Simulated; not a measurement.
# Ag2Ge2Ca, PBE: a self-consistent calculation at fixed positions

Program: an electronic-structure code (development build), plane waves with its own PAW datasets. The cell matches entry 7209366 of the Crystallography Open Database, at 1.008 times its volume per atom.

## Input

Lengths are in Å, energies in eV and positions fractional. Keys for the starting density, mixing and convergence are left out.

```yaml
crystal:
  lattice:
    - [0.0, 4.341433, 0.0]
    - [4.341433, 0.0, 0.0]
    - [2.170717, 2.170717, -5.47943]
  atoms:
    - { symbol: Ag, position: [0.75, 0.25, 0.5] }
    - { symbol: Ag, position: [0.25, 0.75, 0.5] }
    - { symbol: Ge, position: [0.389, 0.389, 0.222] }
    - { symbol: Ge, position: [0.611, 0.611, 0.778] }
    - { symbol: Ca, position: [0.0, 0.0, 0.0] }
kpoints:
  mp_grid: { grid: [5, 5, 4], shift: [0.0, 0.0, 0.0] }
magnetization:
  spin_polarized: false
scf:
  occupations: { method: fermi_dirac }
  lower_state_search: "off"
hamiltonian:
  pseudopotentials: { kind: paw }
  xc: pbe
basis:
  ecutwfc: 420
```

## Result

- Free energy: -25589.4805 eV per cell, -5117.8961 eV per atom (its zero depends on the PAW datasets)
- Energy extrapolated to zero smearing: -25589.4554 eV per cell
- Valence electrons: 76
- k-points at the start of the run: 33
- Spin: not polarised

Electrons near each atom are the smooth valence density's integral over a sphere (radii in Å: Ag 1.40, Ge 1.40, Ca 1.40). The spheres may overlap, only waves up to 11 Å⁻¹ are summed, and the values aren't ionic charges.

| Atom | Electrons |
|---|---|
| Ag 1 | 18.16 |
| Ag 2 | 18.16 |
| Ge 3 | 13.06 |
| Ge 4 | 13.06 |
| Ca 5 | 8.35 |

Long-wave Fourier components of the smooth valence density, as its integral over the cell times exp(-iG·r), in electrons:

| h k l | d, Å | Re | Im |
|---|---|---|---|
| 0 0 1 | 5.479 | -20.9 | 0.00 |
| 0 1 0 | 4.036 | -10.3 | 0.00 |
| 0 1 1 | 4.036 | -10.3 | 0.00 |
| 1 0 0 | 4.036 | -10.3 | 0.00 |
| 1 0 1 | 4.036 | -10.3 | 0.00 |
| 1 1 1 | 3.070 | -0.44 | 0.00 |
| 1 -1 0 | 3.070 | -0.45 | 0.00 |
| 0 1 2 | 2.795 | 14.5 | 0.00 |
| 0 1 -1 | 2.795 | 14.5 | 0.00 |
| 1 0 2 | 2.795 | 14.5 | 0.00 |
| 1 0 -1 | 2.795 | 14.5 | 0.00 |
| 0 0 2 | 2.740 | 11.4 | 0.00 |
| 1 1 2 | 2.678 | 31.2 | 0.00 |
| 1 1 0 | 2.678 | 31.2 | 0.00 |

This state isn't known to be the ground state.
